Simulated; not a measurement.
# ClLuO4Bi2, PBEsol: a self-consistent calculation at fixed positions

Program: an electronic-structure code (development build), plane waves with its own PAW datasets. The cell is a known structure type with other elements put in, at an estimated volume, with no exact symmetry. It was generated, and needn't be a real material.

## Input

Lengths are in Å, energies in eV and positions fractional. Keys for the starting density, mixing and convergence are left out.

```yaml
crystal:
  lattice:
    - [3.87273339, 0.00717278, 0.0005938]
    - [0.00717278, 3.87835847, -0.00325889]
    - [0.00137517, -0.00754892, 8.96780974]
  atoms:
    - { symbol: Cl, position: [0.005514, 0.037504, 0.511679] }
    - { symbol: Lu, position: [0.018057, 0.970133, 0.002478] }
    - { symbol: O, position: [0.52088, 0.048937, 0.850186] }
    - { symbol: O, position: [0.035259, 0.49399, 0.862531] }
    - { symbol: O, position: [0.554743, 0.937623, 0.164784] }
    - { symbol: O, position: [0.009402, 0.526812, 0.171266] }
    - { symbol: Bi, position: [0.52354, 0.425105, 0.731653] }
    - { symbol: Bi, position: [0.479362, 0.616667, 0.283853] }
kpoints:
  mp_grid: { grid: [5, 5, 2], shift: [0.0, 0.0, 0.0] }
magnetization:
  spin_polarized: false
scf:
  occupations: { method: fermi_dirac, width: 0.0147 }
  lower_state_search: "off"
hamiltonian:
  pseudopotentials: { kind: paw }
  xc: pbesol
basis:
  ecutwfc: 420
```

## Result

- Free energy: -42401.3689 eV per cell, -5300.1711 eV per atom (its zero depends on the PAW datasets)
- Energy extrapolated to zero smearing: -42401.3689 eV per cell
- Valence electrons: 86
- k-points at the start of the run: 26
- Spin: not polarised

Electrons near each atom are the smooth valence density's integral over a sphere (radii in Å: Cl 1.28, Lu 1.40, O 0.95, Bi 1.40). The spheres may overlap, only waves up to 11 Å⁻¹ are summed, and the values aren't ionic charges.

| Atom | Electrons |
|---|---|
| Cl 1 | 6.16 |
| Lu 2 | 22.90 |
| O 3 | 5.85 |
| O 4 | 5.68 |
| O 5 | 6.02 |
| O 6 | 5.69 |
| Bi 7 | 13.17 |
| Bi 8 | 13.71 |

Long-wave Fourier components of the smooth valence density, as its integral over the cell times exp(-iG·r), in electrons:

| h k l | d, Å | Re | Im |
|---|---|---|---|
| 0 0 1 | 8.968 | 25.6 | -0.70 |
| 0 0 2 | 4.484 | -2.53 | 1.80 |
| 0 1 0 | 3.878 | 7.00 | 5.73 |
| 1 0 0 | 3.873 | 4.92 | -1.22 |
| 0 1 -1 | 3.562 | 2.56 | 5.00 |
| 0 1 1 | 3.558 | 30.1 | 3.07 |
| 1 0 1 | 3.556 | 16.6 | -2.24 |
| 1 0 -1 | 3.555 | 18.7 | -0.78 |
| 0 0 3 | 2.989 | 3.97 | 2.85 |
| 0 1 -2 | 2.936 | 30.9 | 2.45 |
| 1 0 2 | 2.931 | 36.9 | -5.26 |
| 0 1 2 | 2.931 | 32.3 | -1.88 |
| 1 0 -2 | 2.930 | 32.6 | -0.47 |
| 1 1 0 | 2.745 | 15.4 | 1.99 |

This state isn't known to be the ground state.
